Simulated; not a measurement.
# N2F6H6Ga2O, a composed functional: a self-consistent calculation at fixed positions

Program: an electronic-structure code (development build), plane waves with its own PAW datasets. The cell is a crystal's, with a point defect. It was generated, and needn't be a real material.

## Input

Lengths are in Å, energies in eV and positions fractional. Keys for the starting density, mixing and convergence are left out.

```yaml
crystal:
  lattice:
    - [-5.589023, 0.21188, 0.138362]
    - [0.21188, -5.411395, -0.167904]
    - [-0.231269, 2.857785, 5.018084]
  atoms:
    - { symbol: "N", position: [0.777413, 0.339053, 0.168017] }
    - { symbol: "N", position: [0.231834, 0.85776, 0.195472] }
    - { symbol: F, position: [0.723162, 0.96007, 0.412106] }
    - { symbol: F, position: [0.279107, 0.455547, 0.408555] }
    - { symbol: F, position: [0.495115, 0.427895, 0.821097] }
    - { symbol: F, position: [0.479695, 0.921848, 0.822628] }
    - { symbol: H, position: [0.72983, 0.55964, 0.274542] }
    - { symbol: H, position: [0.289726, 0.714771, 0.265911] }
    - { symbol: H, position: [0.287465, 0.029602, 0.255106] }
    - { symbol: H, position: [0.715007, 0.229345, 0.279292] }
    - { symbol: Ga, position: [0.76798, 0.16515, 0.807396] }
    - { symbol: Ga, position: [0.279261, 0.649337, 0.798678] }
    - { symbol: H, position: [0.929904, 0.37264, 0.230654] }
    - { symbol: H, position: [0.065412, 0.877661, 0.246075] }
    - { symbol: F, position: [0.998419, 0.397279, 0.78904] }
    - { symbol: F, position: [0.01009, 0.875671, 0.761708] }
    - { symbol: O, position: [0.747201, 0.65779, 0.762173] }
kpoints:
  mp_grid: { grid: [3, 4, 4], shift: [0.0, 0.0, 0.5] }
magnetization:
  spin_polarized: false
scf:
  occupations: { method: methfessel_paxton, width: 0.0529 }
  lower_state_search: "off"
hamiltonian:
  pseudopotentials: { kind: paw }
  xc: { exchange: { rpw86: 0.57, rpbe: 0.43 }, correlation: lda }
basis:
  ecutwfc: 420
```

## Result

- Free energy: -14072.6495 eV per cell, -827.8029 eV per atom (its zero depends on the PAW datasets)
- Energy extrapolated to zero smearing: -14072.6495 eV per cell
- Valence electrons: 90
- k-points at the start of the run: 24
- Spin: not polarised

Electrons near each atom are the smooth valence density's integral over a sphere (radii in Å: N 1.02, F 0.96, H 0.66, Ga 1.40, O 0.95). The spheres may overlap, only waves up to 11 Å⁻¹ are summed, and the values aren't ionic charges.

| Atom | Electrons |
|---|---|
| N 1 | 5.65 |
| N 2 | 5.73 |
| F 3 | 6.70 |
| F 4 | 6.72 |
| F 5 | 6.76 |
| F 6 | 6.87 |
| H 7 | 0.87 |
| H 8 | 0.77 |
| H 9 | 1.36 |
| H 10 | 0.80 |
| Ga 11 | 13.09 |
| Ga 12 | 13.39 |
| H 13 | 1.18 |
| H 14 | 1.11 |
| F 15 | 6.84 |
| F 16 | 6.70 |
| O 17 | 5.37 |

Long-wave Fourier components of the smooth valence density, as its integral over the cell times exp(-iG·r), in electrons:

| h k l | d, Å | Re | Im |
|---|---|---|---|
| 1 0 0 | 5.572 | -1.12 | 4.24 |
| 0 0 1 | 4.923 | 7.59 | 30.6 |
| 0 1 -1 | 4.852 | 3.64 | 3.57 |
| 0 1 0 | 4.616 | -3.97 | 4.36 |
| 1 -1 1 | 3.834 | -18.9 | -12.0 |
| 1 0 1 | 3.778 | -5.09 | 0.62 |
| 1 -1 0 | 3.631 | -16.0 | 14.9 |
| 1 0 -1 | 3.607 | 2.95 | 1.14 |
| 1 1 -1 | 3.506 | 13.7 | -17.4 |
| 1 1 0 | 3.483 | 17.8 | 10.1 |
| 0 1 -2 | 2.880 | 2.23 | -3.39 |
| 2 0 0 | 2.786 | -17.4 | 6.70 |
| 0 1 1 | 2.733 | -4.85 | -4.80 |
| 0 2 -1 | 2.696 | -17.3 | 1.97 |

This state isn't known to be the ground state.
